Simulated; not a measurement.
# Se5Zr2S, r2SCAN: a self-consistent calculation at fixed positions

Program: an electronic-structure code (development build), plane waves with its own PAW datasets. The cell is a crystal's, with a point defect. It was generated, and needn't be a real material.

## Input

Lengths are in Å, energies in eV and positions fractional. Keys for the starting density, mixing and convergence are left out.

```yaml
crystal:
  lattice:
    - [5.391613, -0.072674, -0.00606]
    - [-0.05035, 3.752152, -0.009544]
    - [-1.235524, -0.007326, 9.207762]
  atoms:
    - { symbol: Se, position: [0.782681, 0.231478, 0.559163] }
    - { symbol: Se, position: [0.247572, 0.776762, 0.460949] }
    - { symbol: Zr, position: [0.296871, 0.26498, 0.65574] }
    - { symbol: Zr, position: [0.713383, 0.758422, 0.337684] }
    - { symbol: Se, position: [0.444554, 0.25126, 0.179302] }
    - { symbol: Se, position: [0.530004, 0.743881, 0.814929] }
    - { symbol: S, position: [0.889721, 0.236988, 0.176388] }
    - { symbol: Se, position: [0.116127, 0.749148, 0.826273] }
kpoints:
  mp_grid: { grid: [4, 5, 2], shift: [0.0, 0.5, 0.0] }
magnetization:
  spin_polarized: false
scf:
  occupations: { method: fermi_dirac, width: 0.0828 }
  lower_state_search: "off"
hamiltonian:
  pseudopotentials: { kind: paw }
  xc: r2scan
total_charge: 1
basis:
  ecutwfc: 500
```

## Result

- Free energy: -36704.4053 eV per cell, -4588.0507 eV per atom (its zero depends on the PAW datasets)
- Energy extrapolated to zero smearing: -36704.3670 eV per cell
- Valence electrons: 109
- k-points at the start of the run: 22
- Spin: not polarised

Electrons near each atom are the smooth valence density's integral over a sphere (radii in Å: Se 1.40, Zr 1.40, S 1.32). The spheres may overlap, only waves up to 11 Å⁻¹ are summed, and the values aren't ionic charges.

| Atom | Electrons |
|---|---|
| Se 1 | 15.06 |
| Se 2 | 15.16 |
| Zr 3 | 10.13 |
| Zr 4 | 9.88 |
| Se 5 | 14.92 |
| Se 6 | 15.18 |
| S 7 | 5.19 |
| Se 8 | 15.08 |

Long-wave Fourier components of the smooth valence density, as its integral over the cell times exp(-iG·r), in electrons:

| h k l | d, Å | Re | Im |
|---|---|---|---|
| 0 0 1 | 9.206 | -18.7 | 10.4 |
| 1 0 0 | 5.341 | -14.5 | -8.65 |
| 1 0 -1 | 4.915 | -15.0 | -8.65 |
| 0 0 2 | 4.603 | -12.9 | 3.81 |
| 1 0 1 | 4.372 | 4.38 | 2.90 |
| 0 1 0 | 3.751 | 2.86 | 8.69 |
| 1 0 -2 | 3.744 | 7.51 | -2.49 |
| 0 1 -1 | 3.480 | 13.0 | 4.99 |
| 0 1 1 | 3.467 | -19.3 | 2.04 |
| 1 0 2 | 3.276 | 16.4 | 6.12 |
| 1 -1 0 | 3.110 | -12.6 | -3.53 |
| 0 0 3 | 3.069 | -35.4 | 1.13 |
| 1 1 0 | 3.031 | 14.5 | 4.37 |
| 1 -1 -1 | 3.015 | 21.8 | 3.01 |

This state isn't known to be the ground state.
